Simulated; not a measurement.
# Cr2Cl6, PBE with spin-orbit coupling: a self-consistent calculation at fixed positions

Program: an electronic-structure code (development build), plane waves with its own PAW datasets. The cell is a known structure type with other elements put in, then strained and with its atoms displaced. It was generated, and needn't be a real material.

## Input

Lengths are in Å, energies in eV and positions fractional. Keys for the starting density, mixing and convergence are left out.

```yaml
crystal:
  lattice:
    - [6.104102, -0.006395, -0.021661]
    - [-3.073559, 1.775747, 5.393452]
    - [3.057589, -5.318429, -0.011599]
  atoms:
    - { symbol: Cr, position: [0.981165, 0.015542, 0.976417], spin: 3, spin_axis: [0.49841, -0.86694, -0.00189] }
    - { symbol: Cr, position: [0.514511, 0.42876, 0.40837], spin: -3, spin_axis: [0.49841, -0.86694, -0.00189] }
    - { symbol: Cl, position: [0.886423, 0.749548, 0.235609] }
    - { symbol: Cl, position: [0.278686, 0.789754, 0.589333] }
    - { symbol: Cl, position: [0.61398, 0.765463, 0.847658] }
    - { symbol: Cl, position: [0.068587, 0.296294, 0.789688] }
    - { symbol: Cl, position: [0.781538, 0.263843, 0.378471] }
    - { symbol: Cl, position: [0.310565, 0.222754, 0.140613] }
kpoints:
  mp_grid: { grid: [4, 4, 4], shift: [0.0, 0.0, 0.5] }
magnetization:
  noncollinear: true
  spin_orbit: true
scf:
  occupations: { method: methfessel_paxton, width: 0.016 }
hamiltonian:
  pseudopotentials: { kind: paw_fr }
  xc: pbe
basis:
  ecutwfc: 420
```

## Result

- Free energy: -13238.9699 eV per cell, -1654.8712 eV per atom (its zero depends on the PAW datasets)
- Energy extrapolated to zero smearing: -13238.9699 eV per cell
- Valence electrons: 70
- k-points at the start of the run: 64
- Spin: spinor wavefunctions
- Total spin moment of the cell: about (0.1, 0.0, -0.1) μB

Electrons near each atom are the smooth valence density's integral over a sphere (radii in Å: Cr 1.40, Cl 1.28). The spheres may overlap, only waves up to 11 Å⁻¹ are summed, and the values aren't ionic charges. The spin moments are the program's own, under a smooth weight round each atom that overlaps its neighbours', so an atom can show some of a neighbour's spin and they needn't add up to the total.

| Atom | Electrons | Spin moment (x, y, z), μB |
|---|---|---|
| Cr 1 | 13.39 | -0.51, -2.42, 0.06 |
| Cr 2 | 13.28 | 0.65, 2.41, -0.12 |
| Cl 3 | 6.19 | 0.00, 0.00, 0.00 |
| Cl 4 | 6.17 | -0.01, -0.03, 0.00 |
| Cl 5 | 6.20 | -0.01, -0.04, 0.00 |
| Cl 6 | 6.21 | -0.01, -0.04, 0.00 |
| Cl 7 | 6.29 | 0.00, 0.01, 0.00 |
| Cl 8 | 6.40 | 0.02, 0.05, 0.00 |

Long-wave Fourier components of the smooth valence density, as its integral over the cell times exp(-iG·r), in electrons:

| h k l | d, Å | Re | Im |
|---|---|---|---|
| 0 1 0 | 5.382 | 1.95 | -5.98 |
| 0 0 1 | 5.048 | 1.65 | -5.32 |
| 1 -1 1 | 5.044 | -1.51 | 2.41 |
| 1 0 0 | 5.017 | 3.04 | 2.22 |
| 0 1 -1 | 4.440 | 25.9 | -5.09 |
| 1 -1 0 | 4.436 | 21.6 | -0.45 |
| 1 0 1 | 4.417 | 23.8 | 5.35 |
| 1 -2 1 | 3.221 | 18.1 | -0.18 |
| 0 1 1 | 3.214 | 11.0 | 7.15 |
| 1 1 0 | 3.199 | 14.2 | -0.84 |
| 1 -1 2 | 3.067 | 2.76 | 7.37 |
| 1 0 -1 | 3.062 | 11.8 | -5.02 |
| 2 -1 1 | 3.052 | 6.45 | 0.88 |
| 1 -2 0 | 2.764 | 1.77 | 8.39 |

This state isn't known to be the ground state.
